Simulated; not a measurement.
# HfBr6Fe6, r2SCAN: a self-consistent calculation at fixed positions

Program: an electronic-structure code (development build), plane waves with its own PAW datasets. The cell is a known structure type with other elements put in, at an estimated volume. It was generated, and needn't be a real material.

## Input

Lengths are in Å, energies in eV and positions fractional. Keys for the starting density, mixing and convergence are left out.

```yaml
crystal:
  lattice:
    - [2.834274, 4.909102, 0.0]
    - [-2.834274, 4.909102, 0.0]
    - [0.0, 0.0, 9.08369]
  atoms:
    - { symbol: Hf, position: [0.0, 0.0, 0.0] }
    - { symbol: Br, position: [0.3333, 0.3334, 0.5] }
    - { symbol: Br, position: [0.6666, 0.6667, 0.5] }
    - { symbol: Br, position: [0.3333, 0.3334, 0.0] }
    - { symbol: Br, position: [0.6666, 0.6667, 0.0] }
    - { symbol: Br, position: [0.0, 0.0, 0.345] }
    - { symbol: Br, position: [0.0, 0.0, 0.655] }
    - { symbol: Fe, position: [0.5, 0.5, 0.2489] }
    - { symbol: Fe, position: [0.5, 0.0, 0.2489] }
    - { symbol: Fe, position: [0.0, 0.5, 0.2489] }
    - { symbol: Fe, position: [0.0, 0.5, 0.7511] }
    - { symbol: Fe, position: [0.5, 0.0, 0.7511] }
    - { symbol: Fe, position: [0.5, 0.5, 0.7511] }
kpoints:
  mp_grid: { grid: [4, 4, 2], shift: [0.0, 0.0, 0.5] }
magnetization:
  spin_polarized: false
scf:
  occupations: { method: fermi_dirac }
  lower_state_search: "off"
hamiltonian:
  pseudopotentials: { kind: paw }
  xc: r2scan
basis:
  ecutwfc: 500
```

## Result

- Free energy: -59386.8270 eV per cell, -4568.2175 eV per atom (its zero depends on the PAW datasets)
- Energy extrapolated to zero smearing: -59386.2019 eV per cell
- Valence electrons: 164
- k-points at the start of the run: 7
- Spin: not polarised

Electrons near each atom are the smooth valence density's integral over a sphere (radii in Å: Hf 1.40, Br 1.40, Fe 1.40). The spheres may overlap, only waves up to 11 Å⁻¹ are summed, and the values aren't ionic charges.

| Atom | Electrons |
|---|---|
| Hf 1 | 23.50 |
| Br 2 | 6.11 |
| Br 3 | 6.11 |
| Br 4 | 6.11 |
| Br 5 | 6.11 |
| Br 6 | 6.03 |
| Br 7 | 6.03 |
| Fe 8 | 15.19 |
| Fe 9 | 15.19 |
| Fe 10 | 15.19 |
| Fe 11 | 15.19 |
| Fe 12 | 15.19 |
| Fe 13 | 15.19 |

Long-wave Fourier components of the smooth valence density, as its integral over the cell times exp(-iG·r), in electrons:

| h k l | d, Å | Re | Im |
|---|---|---|---|
| 0 0 1 | 9.084 | 17.9 | 0.00 |
| 0 1 0 | 4.909 | -6.13 | 0.00 |
| 1 0 0 | 4.909 | -6.13 | 0.00 |
| 1 1 0 | 4.909 | -6.13 | 0.00 |
| 0 0 2 | 4.542 | -45.3 | 0.00 |
| 0 1 1 | 4.319 | 15.5 | 0.00 |
| 0 1 -1 | 4.319 | 15.5 | 0.00 |
| 1 0 1 | 4.319 | 15.5 | 0.00 |
| 1 0 -1 | 4.319 | 15.5 | 0.00 |
| 1 1 1 | 4.319 | 15.5 | 0.00 |
| 1 1 -1 | 4.319 | 15.5 | 0.00 |
| 0 1 2 | 3.334 | 33.3 | 0.00 |
| 0 1 -2 | 3.334 | 33.3 | 0.00 |
| 1 0 2 | 3.334 | 33.3 | 0.00 |

This state isn't known to be the ground state.
